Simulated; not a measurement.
# Hg2Fe4O8, r2SCAN: a self-consistent calculation at fixed positions

Program: an electronic-structure code (development build), plane waves with its own PAW datasets. The cell is a known structure type with other elements put in, at an estimated volume. It was generated, and needn't be a real material.

## Input

Lengths are in Å, energies in eV and positions fractional. Keys for the starting density, mixing and convergence are left out.

```yaml
crystal:
  lattice:
    - [0.0, 4.44034, 4.44034]
    - [4.44034, 0.0, 4.44034]
    - [4.44034, 4.44034, 0.0]
  atoms:
    - { symbol: Hg, position: [0.0, 0.0, 0.0] }
    - { symbol: Hg, position: [0.25, 0.25, 0.25] }
    - { symbol: Fe, position: [0.625, 0.625, 0.625] }
    - { symbol: Fe, position: [0.125, 0.625, 0.625] }
    - { symbol: Fe, position: [0.625, 0.625, 0.125] }
    - { symbol: Fe, position: [0.625, 0.125, 0.625] }
    - { symbol: O, position: [0.38, 0.38, 0.38] }
    - { symbol: O, position: [0.39, 0.87, 0.87] }
    - { symbol: O, position: [0.38, 0.38, 0.86] }
    - { symbol: O, position: [0.87, 0.39, 0.87] }
    - { symbol: O, position: [0.86, 0.38, 0.38] }
    - { symbol: O, position: [0.87, 0.87, 0.87] }
    - { symbol: O, position: [0.38, 0.86, 0.38] }
    - { symbol: O, position: [0.87, 0.87, 0.39] }
kpoints:
  mp_grid: { grid: [4, 4, 4], shift: [0.0, 0.0, 0.0] }
magnetization:
  spin_polarized: false
scf:
  occupations: { method: fermi_dirac, width: 0.0326 }
  lower_state_search: "off"
hamiltonian:
  pseudopotentials: { kind: paw }
  xc: r2scan
basis:
  ecutwfc: 500
```

## Result

- Free energy: -50130.2030 eV per cell, -3580.7288 eV per atom (its zero depends on the PAW datasets)
- Energy extrapolated to zero smearing: -50130.1344 eV per cell
- Valence electrons: 152
- k-points at the start of the run: 8
- Spin: not polarised

Electrons near each atom are the smooth valence density's integral over a sphere (radii in Å: Hg 1.40, Fe 1.40, O 0.95). The spheres may overlap, only waves up to 11 Å⁻¹ are summed, and the values aren't ionic charges.

| Atom | Electrons |
|---|---|
| Hg 1 | 19.11 |
| Hg 2 | 19.11 |
| Fe 3 | 15.29 |
| Fe 4 | 15.29 |
| Fe 5 | 15.29 |
| Fe 6 | 15.29 |
| O 7 | 5.62 |
| O 8 | 5.62 |
| O 9 | 5.62 |
| O 10 | 5.62 |
| O 11 | 5.62 |
| O 12 | 5.62 |
| O 13 | 5.62 |
| O 14 | 5.62 |

Long-wave Fourier components of the smooth valence density, as its integral over the cell times exp(-iG·r), in electrons:

| h k l | d, Å | Re | Im |
|---|---|---|---|
| 0 0 1 | 5.127 | -4.45 | 4.45 |
| 0 1 0 | 5.127 | -4.45 | 4.45 |
| 1 0 0 | 5.127 | -4.45 | 4.45 |
| 1 1 1 | 5.127 | -4.45 | -4.45 |
| 0 1 -1 | 3.140 | 25.9 | 0.00 |
| 1 0 -1 | 3.140 | 25.9 | 0.00 |
| 1 1 2 | 3.140 | 25.9 | 0.00 |
| 1 2 1 | 3.140 | 25.9 | 0.00 |
| 1 -1 0 | 3.140 | 25.9 | 0.00 |
| 2 1 1 | 3.140 | 25.9 | 0.00 |
| 0 1 2 | 2.678 | 25.8 | 25.8 |
| 0 2 1 | 2.678 | 25.8 | 25.8 |
| 1 0 2 | 2.678 | 25.8 | 25.8 |
| 1 1 -1 | 2.678 | 25.8 | -25.8 |

This state isn't known to be the ground state.
